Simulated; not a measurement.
# Al4Cu2Mg2, LDA +U with spin-orbit coupling: a self-consistent calculation at fixed positions

Program: an electronic-structure code (development build), plane waves with its own PAW datasets. The cell is strained, with displaced atoms. It was generated, and needn't be a real material.

## Input

Lengths are in Å, energies in eV and positions fractional. Keys for the starting density, mixing and convergence are left out.

```yaml
crystal:
  lattice:
    - [3.966284, 0.007317, 0.002721]
    - [1.974693, -4.43669, 0.069992]
    - [-0.004832, 0.105544, -6.795219]
  atoms:
    - { symbol: Al, position: [0.354263, 0.283651, 0.946441] }
    - { symbol: Al, position: [0.63844, 0.713325, 0.443336] }
    - { symbol: Al, position: [0.648501, 0.707758, 0.054649] }
    - { symbol: Al, position: [0.348476, 0.293183, 0.555725] }
    - { symbol: Cu, position: [0.789949, 0.432139, 0.754757], spin: 1, spin_axis: [-0.00071, 0.01553, -0.99988] }
    - { symbol: Cu, position: [0.223422, 0.559748, 0.250991], spin: 1, spin_axis: [-0.00071, 0.01553, -0.99988] }
    - { symbol: Mg, position: [0.059376, 0.872347, 0.752592] }
    - { symbol: Mg, position: [0.948368, 0.131409, 0.256353] }
kpoints:
  mp_grid: { grid: [5, 4, 3], shift: [0.5, 0.0, 0.5] }
magnetization:
  noncollinear: true
  spin_orbit: true
scf:
  occupations: { method: fermi_dirac, width: 0.0584 }
hamiltonian:
  pseudopotentials: { kind: paw_fr }
  xc: lda
  hubbard:
    projectors: all-electron-ortho-atomic
    sites: [{ species: Cu, l: d, u_eff: 2.16 }]
basis:
  ecutwfc: 420
```

## Result

- Free energy: -18967.8356 eV per cell, -2370.9795 eV per atom (its zero depends on the PAW datasets)
- Energy extrapolated to zero smearing: -18967.8248 eV per cell
- Valence electrons: 70
- k-points at the start of the run: 60
- Spin: spinor wavefunctions, with every site's spin moment under 0.01 μB

Electrons near each atom are the smooth valence density's integral over a sphere (radii in Å: Al 1.40, Cu 1.40, Mg 1.40). The spheres may overlap, only waves up to 11 Å⁻¹ are summed, and the values aren't ionic charges.

| Atom | Electrons |
|---|---|
| Al 1 | 2.36 |
| Al 2 | 2.37 |
| Al 3 | 2.37 |
| Al 4 | 2.38 |
| Cu 5 | 19.08 |
| Cu 6 | 19.09 |
| Mg 7 | 9.12 |
| Mg 8 | 9.13 |

Eigenvalues of the Hubbard occupation matrices (spin and orbital together):

- Cu 5 3d: 0.97 0.97 0.97 0.97 0.98 0.98 0.98 0.98 0.98 0.98
- Cu 6 3d: 0.97 0.97 0.97 0.97 0.98 0.98 0.98 0.98 0.98 0.98

Long-wave Fourier components of the smooth valence density, as the integral over the cell of the density times exp(-iG·r), in electrons:

| h k l | d, Å | Re | Im |
|---|---|---|---|
| 0 0 1 | 6.793 | 0.22 | -0.03 |
| 0 1 0 | 4.439 | -20.8 | -0.93 |
| 0 1 -1 | 3.770 | -3.02 | -0.41 |
| 0 1 1 | 3.664 | 2.02 | 0.53 |
| 1 0 0 | 3.626 | 18.6 | -0.67 |
| 1 1 0 | 3.616 | 17.3 | -0.65 |
| 0 0 2 | 3.396 | -43.2 | 1.97 |
| 1 0 1 | 3.214 | -23.8 | 1.58 |
| 1 1 -1 | 3.211 | -22.4 | -0.08 |
| 1 0 -1 | 3.184 | 23.6 | -0.70 |
| 1 1 1 | 3.174 | 22.1 | -0.60 |
| 0 1 -2 | 2.739 | 15.6 | 1.12 |
| 0 1 2 | 2.658 | 16.3 | 0.35 |
| 1 1 -2 | 2.493 | -17.7 | -0.35 |

This state isn't known to be the ground state.
